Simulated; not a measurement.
# O6P3LuBa2, a composed functional: a self-consistent calculation at fixed positions

Program: an electronic-structure code (development build), plane waves with its own PAW datasets. The cell is a known structure type with other elements put in, at an estimated volume. It was generated, and needn't be a real material.

## Input

Lengths are in Å, energies in eV and positions fractional. Keys for the starting density, mixing and convergence are left out.

```yaml
crystal:
  lattice:
    - [3.900905, 0.0, 0.0]
    - [0.0, 3.900905, 0.0]
    - [0.0, 0.0, 12.02912]
  atoms:
    - { symbol: O, position: [0.0, 0.0, 0.1521] }
    - { symbol: O, position: [0.0, 0.0, 0.8479] }
    - { symbol: P, position: [0.0, 0.0, 0.3636] }
    - { symbol: P, position: [0.0, 0.0, 0.6364] }
    - { symbol: Lu, position: [0.5, 0.5, 0.5] }
    - { symbol: Ba, position: [0.5, 0.5, 0.1957] }
    - { symbol: Ba, position: [0.5, 0.5, 0.8043] }
    - { symbol: P, position: [0.0, 0.0, 0.0] }
    - { symbol: O, position: [0.0, 0.5, 0.3816] }
    - { symbol: O, position: [0.5, 0.0, 0.3816] }
    - { symbol: O, position: [0.0, 0.5, 0.6184] }
    - { symbol: O, position: [0.5, 0.0, 0.6184] }
kpoints:
  mp_grid: { grid: [5, 5, 2], shift: [0.5, 0.5, 0.0] }
magnetization:
  spin_polarized: false
scf:
  occupations: { method: cold, width: 0.1547 }
  lower_state_search: "off"
hamiltonian:
  pseudopotentials: { kind: paw }
  xc: { exchange: r2scan, correlation: pbesol }
basis:
  ecutwfc: 500
```

## Result

- Free energy: -32414.2589 eV per cell, -2701.1882 eV per atom (its zero depends on the PAW datasets)
- Energy extrapolated to zero smearing: -32414.2578 eV per cell
- Valence electrons: 96
- k-points at the start of the run: 12
- Spin: not polarised

Electrons near each atom are the smooth valence density's integral over a sphere (radii in Å: O 0.95, P 1.39, Lu 1.40, Ba 1.40). The spheres may overlap, only waves up to 11 Å⁻¹ are summed, and the values aren't ionic charges.

| Atom | Electrons |
|---|---|
| O 1 | 5.69 |
| O 2 | 5.69 |
| P 3 | 4.93 |
| P 4 | 4.93 |
| Lu 5 | 22.79 |
| Ba 6 | 7.37 |
| Ba 7 | 7.37 |
| P 8 | 4.87 |
| O 9 | 5.77 |
| O 10 | 5.77 |
| O 11 | 5.77 |
| O 12 | 5.77 |

Long-wave Fourier components of the smooth valence density, as its integral over the cell times exp(-iG·r), in electrons:

| h k l | d, Å | Re | Im |
|---|---|---|---|
| 0 0 1 | 12.029 | -29.9 | 0.00 |
| 0 0 2 | 6.015 | 11.8 | 0.00 |
| 0 0 3 | 4.010 | -18.7 | 0.00 |
| 0 1 0 | 3.901 | -11.3 | 0.00 |
| 1 0 0 | 3.901 | -11.3 | 0.00 |
| 0 1 1 | 3.711 | 20.9 | 0.00 |
| 0 1 -1 | 3.711 | 20.9 | 0.00 |
| 1 0 1 | 3.711 | 20.9 | 0.00 |
| 1 0 -1 | 3.711 | 20.9 | 0.00 |
| 0 1 2 | 3.273 | -13.6 | 0.00 |
| 0 1 -2 | 3.273 | -13.6 | 0.00 |
| 1 0 2 | 3.273 | -13.6 | 0.00 |
| 1 0 -2 | 3.273 | -13.6 | 0.00 |
| 0 0 4 | 3.007 | -6.94 | 0.00 |

This state isn't known to be the ground state.
